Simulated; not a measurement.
# La2Ge4Si2Li, r2SCAN: a self-consistent calculation at fixed positions

Program: an electronic-structure code (development build), plane waves with its own PAW datasets. The cell is disordered. It was generated, and needn't be a real material.

## Input

Lengths are in Å, energies in eV and positions fractional. Keys for the starting density, mixing and convergence are left out.

```yaml
crystal:
  lattice:
    - [4.687604, 0.152795, -0.155124]
    - [-0.623038, 7.1419, -0.269786]
    - [0.569277, -0.369175, 6.506597]
  atoms:
    - { symbol: La, position: [0.865141, 0.081118, 0.519616] }
    - { symbol: La, position: [0.3207, 0.736065, 0.718992] }
    - { symbol: Ge, position: [0.554397, 0.201328, 0.952358] }
    - { symbol: Ge, position: [0.879126, 0.936826, 0.043131] }
    - { symbol: Ge, position: [0.149174, 0.35441, 0.204745] }
    - { symbol: Ge, position: [0.788394, 0.538991, 0.94424] }
    - { symbol: Si, position: [0.379216, 0.975924, 0.214053] }
    - { symbol: Si, position: [0.051262, 0.703177, 0.282249] }
    - { symbol: Li, position: [0.644386, 0.461134, 0.372682] }
kpoints:
  mp_grid: { grid: [4, 3, 3], shift: [0.0, 0.0, 0.0] }
magnetization:
  spin_polarized: false
scf:
  occupations: { method: tetrahedron }
  lower_state_search: "off"
hamiltonian:
  pseudopotentials: { kind: paw }
  xc: r2scan
basis:
  ecutwfc: 500
```

## Result

- Free energy: -31224.1378 eV per cell, -3469.3486 eV per atom (its zero depends on the PAW datasets)
- Valence electrons: 89
- k-points at the start of the run: 19
- Spin: not polarised

Electrons near each atom are the smooth valence density's integral over a sphere (radii in Å: La 1.40, Ge 1.40, Si 1.40, Li 1.40). The spheres may overlap, only waves up to 11 Å⁻¹ are summed, and the values aren't ionic charges.

| Atom | Electrons |
|---|---|
| La 1 | 8.23 |
| La 2 | 8.19 |
| Ge 3 | 12.93 |
| Ge 4 | 13.02 |
| Ge 5 | 12.83 |
| Ge 6 | 12.83 |
| Si 7 | 3.35 |
| Si 8 | 3.30 |
| Li 9 | 2.68 |

Long-wave Fourier components of the smooth valence density, as its integral over the cell times exp(-iG·r), in electrons:

| h k l | d, Å | Re | Im |
|---|---|---|---|
| 0 1 0 | 7.129 | 2.04 | -7.00 |
| 0 0 1 | 6.501 | 28.2 | -6.03 |
| 0 1 -1 | 5.059 | 7.00 | -5.42 |
| 1 0 0 | 4.681 | 8.02 | 12.3 |
| 0 1 1 | 4.584 | -11.9 | -3.06 |
| 1 -1 0 | 4.002 | 1.15 | -1.35 |
| 1 0 1 | 3.886 | -8.45 | 1.90 |
| 1 1 0 | 3.829 | -0.28 | 10.5 |
| 1 0 -1 | 3.716 | 6.36 | 25.3 |
| 0 2 0 | 3.564 | 5.05 | 1.93 |
| 1 -1 1 | 3.564 | 13.8 | -25.6 |
| 1 1 -1 | 3.320 | -12.8 | -2.21 |
| 1 1 1 | 3.279 | -5.73 | 20.7 |
| 1 -1 -1 | 3.271 | -7.15 | -4.94 |

This state isn't known to be the ground state.
